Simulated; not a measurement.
# Se4I3BrAs4, a composed functional: a self-consistent calculation at fixed positions

Program: an electronic-structure code (development build), plane waves with its own PAW datasets. The cell is a crystal's, with a point defect. It was generated, and needn't be a real material.

## Input

Lengths are in Å, energies in eV and positions fractional. Keys for the starting density, mixing and convergence are left out.

```yaml
crystal:
  lattice:
    - [8.624897, -0.007281, 0.057392]
    - [-0.003451, 4.182456, -0.009152]
    - [-0.580435, -0.020763, 9.720045]
  atoms:
    - { symbol: Se, position: [0.140015, 0.983775, 0.169628] }
    - { symbol: Se, position: [0.445709, 0.539712, 0.316203] }
    - { symbol: Se, position: [0.907568, 0.961452, 0.823342] }
    - { symbol: Se, position: [0.590779, 0.482122, 0.689194] }
    - { symbol: I, position: [0.301822, 0.441793, 0.957316] }
    - { symbol: Br, position: [0.170838, 0.936001, 0.61307] }
    - { symbol: I, position: [0.71772, 0.466836, 0.059779] }
    - { symbol: I, position: [0.806383, 0.033677, 0.387753] }
    - { symbol: As, position: [0.348929, 0.171923, 0.1406] }
    - { symbol: As, position: [0.15728, 0.600734, 0.377426] }
    - { symbol: As, position: [0.665632, 0.829279, 0.856134] }
    - { symbol: As, position: [0.877947, 0.355111, 0.642311] }
kpoints:
  mp_grid: { grid: [2, 4, 2], shift: [0.0, 0.5, 0.0] }
magnetization:
  spin_polarized: false
scf:
  occupations: { method: fermi_dirac, width: 0.0114 }
  lower_state_search: "off"
hamiltonian:
  pseudopotentials: { kind: paw }
  xc: { exchange: slater, correlation: pbe }
basis:
  ecutwfc: 420
```

## Result

- Free energy: -64864.1581 eV per cell, -5405.3465 eV per atom (its zero depends on the PAW datasets)
- Energy extrapolated to zero smearing: -64864.1581 eV per cell
- Valence electrons: 182
- k-points at the start of the run: 8
- Spin: not polarised

Electrons near each atom are the smooth valence density's integral over a sphere (radii in Å: Se 1.40, I 1.40, Br 1.40, As 1.40). The spheres may overlap, only waves up to 11 Å⁻¹ are summed, and the values aren't ionic charges.

| Atom | Electrons |
|---|---|
| Se 1 | 15.36 |
| Se 2 | 14.85 |
| Se 3 | 15.12 |
| Se 4 | 14.99 |
| I 5 | 15.33 |
| Br 6 | 5.93 |
| I 7 | 15.05 |
| I 8 | 14.95 |
| As 9 | 15.01 |
| As 10 | 13.59 |
| As 11 | 14.34 |
| As 12 | 13.72 |

Long-wave Fourier components of the smooth valence density, as its integral over the cell times exp(-iG·r), in electrons:

| h k l | d, Å | Re | Im |
|---|---|---|---|
| 0 0 1 | 9.724 | 14.3 | -6.00 |
| 1 0 0 | 8.613 | -2.00 | 8.30 |
| 1 0 -1 | 6.624 | 25.8 | -12.6 |
| 1 0 1 | 6.284 | -53.5 | -1.85 |
| 0 0 2 | 4.862 | -17.3 | 6.23 |
| 1 0 -2 | 4.333 | 10.7 | -4.85 |
| 2 0 0 | 4.306 | -29.7 | 4.74 |
| 0 1 0 | 4.182 | -13.1 | -4.40 |
| 1 0 2 | 4.141 | -6.69 | -2.33 |
| 2 0 -1 | 4.017 | -19.5 | -10.0 |
| 2 0 1 | 3.863 | -17.8 | 10.8 |
| 0 1 -1 | 3.848 | 8.76 | -0.67 |
| 0 1 1 | 3.836 | 0.93 | -7.27 |
| 1 -1 0 | 3.765 | 36.7 | 3.08 |

This state isn't known to be the ground state.
